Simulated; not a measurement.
# CdN2Br2Ho2Ni2As2, PBE: a self-consistent calculation at fixed positions

Program: an electronic-structure code (development build), plane waves with its own PAW datasets. The cell is a stack of two films. It was generated, and needn't be a real material.

## Input

Lengths are in Å, energies in eV and positions fractional. Keys for the starting density, mixing and convergence are left out.

```yaml
crystal:
  lattice:
    - [4.402695, -0.045759, 0.013195]
    - [-0.06583, 5.913628, 0.113937]
    - [0.034206, 0.205313, 10.923479]
  atoms:
    - { symbol: Cd, position: [0.559461, 0.394068, 0.251251] }
    - { symbol: "N", position: [0.589439, 0.581123, 0.136158] }
    - { symbol: "N", position: [0.605648, 0.1346, 0.403807] }
    - { symbol: Br, position: [0.010529, 0.564274, 0.396095] }
    - { symbol: Br, position: [0.093847, 0.141504, 0.14382] }
    - { symbol: Ho, position: [0.082711, 0.907105, 0.651512] }
    - { symbol: Ho, position: [0.584157, 0.410166, 0.83653] }
    - { symbol: Ni, position: [0.632741, 0.665593, 0.662452] }
    - { symbol: Ni, position: [0.05511, 0.148311, 0.845635] }
    - { symbol: As, position: [0.054571, 0.415364, 0.638214] }
    - { symbol: As, position: [0.599738, 0.917767, 0.850012] }
kpoints:
  mp_grid: { grid: [4, 3, 2], shift: [0.0, 0.5, 0.0] }
magnetization:
  spin_polarized: false
scf:
  occupations: { method: fermi_dirac, width: 0.0511 }
  lower_state_search: "off"
hamiltonian:
  pseudopotentials: { kind: paw }
  xc: pbe
basis:
  ecutwfc: 420
```

## Result

- Free energy: -58603.8465 eV per cell, -5327.6224 eV per atom (its zero depends on the PAW datasets)
- Energy extrapolated to zero smearing: -58603.5071 eV per cell
- Valence electrons: 152
- k-points at the start of the run: 14
- Spin: not polarised

Electrons near each atom are the smooth valence density's integral over a sphere (radii in Å: Cd 1.40, N 1.02, Br 1.40, Ho 1.40, Ni 1.38, As 1.40). The spheres may overlap, only waves up to 11 Å⁻¹ are summed, and the values aren't ionic charges.

| Atom | Electrons |
|---|---|
| Cd 1 | 19.52 |
| N 2 | 4.83 |
| N 3 | 4.24 |
| Br 4 | 5.98 |
| Br 5 | 5.93 |
| Ho 6 | 19.06 |
| Ho 7 | 19.10 |
| Ni 8 | 17.79 |
| Ni 9 | 17.58 |
| As 10 | 13.99 |
| As 11 | 14.02 |

Long-wave Fourier components of the smooth valence density, as its integral over the cell times exp(-iG·r), in electrons:

| h k l | d, Å | Re | Im |
|---|---|---|---|
| 0 0 1 | 10.917 | -3.44 | 50.8 |
| 0 1 0 | 5.909 | -14.9 | -13.0 |
| 0 0 2 | 5.459 | -50.1 | -0.99 |
| 0 1 1 | 5.282 | -5.52 | -1.23 |
| 0 1 -1 | 5.116 | 22.1 | -32.6 |
| 1 0 0 | 4.402 | -7.57 | 17.4 |
| 1 0 1 | 4.092 | -17.1 | 21.6 |
| 0 1 2 | 4.088 | 40.6 | 18.3 |
| 1 0 -1 | 4.073 | -13.5 | -12.3 |
| 0 1 -2 | 3.936 | -15.0 | -1.93 |
| 0 0 3 | 3.639 | -5.16 | 22.3 |
| 1 -1 0 | 3.567 | 36.2 | -10.7 |
| 1 1 0 | 3.494 | 20.5 | -24.5 |
| 1 0 2 | 3.438 | 4.27 | -29.8 |

This state isn't known to be the ground state.
